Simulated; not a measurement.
# Mg4, a composed functional: a self-consistent calculation at fixed positions

Program: an electronic-structure code (development build), plane waves with its own PAW datasets. The cell is strained, with displaced atoms. It was generated, and needn't be a real material.

## Input

Lengths are in Å, energies in eV and positions fractional. Keys for the starting density, mixing and convergence are left out.

```yaml
crystal:
  lattice:
    - [4.873616, 2.800789, -0.003352]
    - [-1.622518, 2.797289, -0.001883]
    - [1.624356, 2.794818, 5.271253]
  atoms:
    - { symbol: Mg, position: [0.043258, 0.399882, 0.240209] }
    - { symbol: Mg, position: [0.54096, 0.884376, 0.247584] }
    - { symbol: Mg, position: [0.458879, 0.121025, 0.748207] }
    - { symbol: Mg, position: [0.96515, 0.627858, 0.734239] }
kpoints:
  mp_grid: { grid: [3, 4, 2], shift: [0, 0, 0] }
magnetization:
  spin_polarized: false
scf:
  occupations: { method: fermi_dirac }
hamiltonian:
  pseudopotentials: { kind: paw }
  xc:
    exchange: pbe
    correlation: pbe
    exx: { coeff: 0.48, omega: 0.242 }
basis:
  ecutwfc: 420
```

## Result

The hybrid ran on the mesh above. Its free energy and density were then corrected to a 4×6×4 mesh, by adding the change that a PBE run showed between the two meshes.

- Free energy: -7697.4095 eV per cell, -1924.3524 eV per atom (its zero depends on the PAW datasets)
- Valence electrons: 40
- k-points at the start of the run: 14
- Spin: not polarised

Electrons near each atom are the smooth valence density's integral over a sphere (radii in Å: Mg 1.40). The spheres may overlap, only waves up to 11 Å⁻¹ are summed, and the values aren't ionic charges.

| Atom | Electrons |
|---|---|
| Mg 1 | 8.84 |
| Mg 2 | 8.83 |
| Mg 3 | 8.83 |
| Mg 4 | 8.83 |

Long-wave Fourier components of the smooth valence density, as its integral over the cell times exp(-iG·r), in electrons:

| h k l | d, Å | Re | Im |
|---|---|---|---|
| 0 0 1 | 5.274 | -0.29 | -0.03 |
| 1 0 0 | 4.963 | 0.05 | -0.45 |
| 1 0 1 | 4.958 | -0.13 | -0.18 |
| 0 1 0 | 3.093 | -0.22 | 0.76 |
| 0 1 1 | 3.091 | 0.52 | 0.03 |
| 1 0 -1 | 2.982 | -0.47 | -0.29 |
| 1 0 2 | 2.979 | 0.23 | -1.44 |
| 2 0 1 | 2.811 | -13.4 | -0.28 |
| 1 -1 0 | 2.808 | -15.2 | -0.60 |
| 1 1 1 | 2.798 | -12.4 | 0.22 |
| 0 0 2 | 2.637 | -26.3 | -2.47 |
| 2 0 0 | 2.482 | 22.5 | -0.59 |
| 2 0 2 | 2.479 | -22.3 | -1.50 |
| 1 -1 1 | 2.479 | 21.4 | 1.83 |

This state isn't known to be the ground state.
